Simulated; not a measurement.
# SrSb2Pd6, a composed functional: a self-consistent calculation at fixed positions

Program: an electronic-structure code (development build), plane waves with its own PAW datasets. The cell is a known structure type with other elements put in, at an estimated volume. It was generated, and needn't be a real material.

## Input

Lengths are in Å, energies in eV and positions fractional. Keys for the starting density, mixing and convergence are left out.

```yaml
crystal:
  lattice:
    - [2.909933, 5.04015, 0.0]
    - [-2.909933, 5.04015, 0.0]
    - [0.0, 0.0, 5.923075]
  atoms:
    - { symbol: Sr, position: [0.0, 0.0, 0.0] }
    - { symbol: Sb, position: [0.33333, 0.33334, 0.5] }
    - { symbol: Sb, position: [0.66667, 0.66666, 0.5] }
    - { symbol: Pd, position: [0.3798, 0.6202, 0.3035] }
    - { symbol: Pd, position: [0.0, 0.3798, 0.3035] }
    - { symbol: Pd, position: [0.6202, 0.0, 0.3035] }
    - { symbol: Pd, position: [0.0, 0.6202, 0.6965] }
    - { symbol: Pd, position: [0.6202, 0.3798, 0.6965] }
    - { symbol: Pd, position: [0.3798, 0.0, 0.6965] }
kpoints:
  mp_grid: { grid: [4, 4, 3], shift: [0.0, 0.0, 0.5] }
magnetization:
  spin_polarized: false
scf:
  occupations: { method: fermi_dirac, width: 0.0221 }
  lower_state_search: "off"
hamiltonian:
  pseudopotentials: { kind: paw }
  xc: { exchange: { rpw86: 0.51, pbe: 0.49 }, correlation: vwn5 }
basis:
  ecutwfc: 420
```

## Result

- Free energy: -59012.6973 eV per cell, -6556.9664 eV per atom (its zero depends on the PAW datasets)
- Energy extrapolated to zero smearing: -59012.6938 eV per cell
- Valence electrons: 148
- k-points at the start of the run: 9
- Spin: not polarised

Electrons near each atom are the smooth valence density's integral over a sphere (radii in Å: Sr 1.40, Sb 1.40, Pd 1.40). The spheres may overlap, only waves up to 11 Å⁻¹ are summed, and the values aren't ionic charges.

| Atom | Electrons |
|---|---|
| Sr 1 | 8.24 |
| Sb 2 | 15.48 |
| Sb 3 | 15.48 |
| Pd 4 | 18.05 |
| Pd 5 | 18.05 |
| Pd 6 | 18.05 |
| Pd 7 | 18.05 |
| Pd 8 | 18.05 |
| Pd 9 | 18.05 |

Long-wave Fourier components of the smooth valence density, as its integral over the cell times exp(-iG·r), in electrons:

| h k l | d, Å | Re | Im |
|---|---|---|---|
| 0 0 1 | 5.923 | -49.4 | 0.00 |
| 0 1 0 | 5.040 | -18.9 | 0.00 |
| 1 0 0 | 5.040 | -18.9 | 0.00 |
| 1 1 0 | 5.040 | -18.9 | 0.00 |
| 0 1 1 | 3.838 | 20.6 | 0.00 |
| 0 1 -1 | 3.838 | 20.6 | 0.00 |
| 1 0 1 | 3.838 | 20.6 | 0.00 |
| 1 0 -1 | 3.838 | 20.6 | 0.00 |
| 1 1 1 | 3.838 | 20.6 | 0.00 |
| 1 1 -1 | 3.838 | 20.6 | 0.00 |
| 0 0 2 | 2.962 | -32.0 | 0.00 |
| 1 2 0 | 2.910 | -10.0 | 0.00 |
| 1 -1 0 | 2.910 | -10.0 | 0.00 |
| 2 1 0 | 2.910 | -10.0 | 0.00 |

This state isn't known to be the ground state.
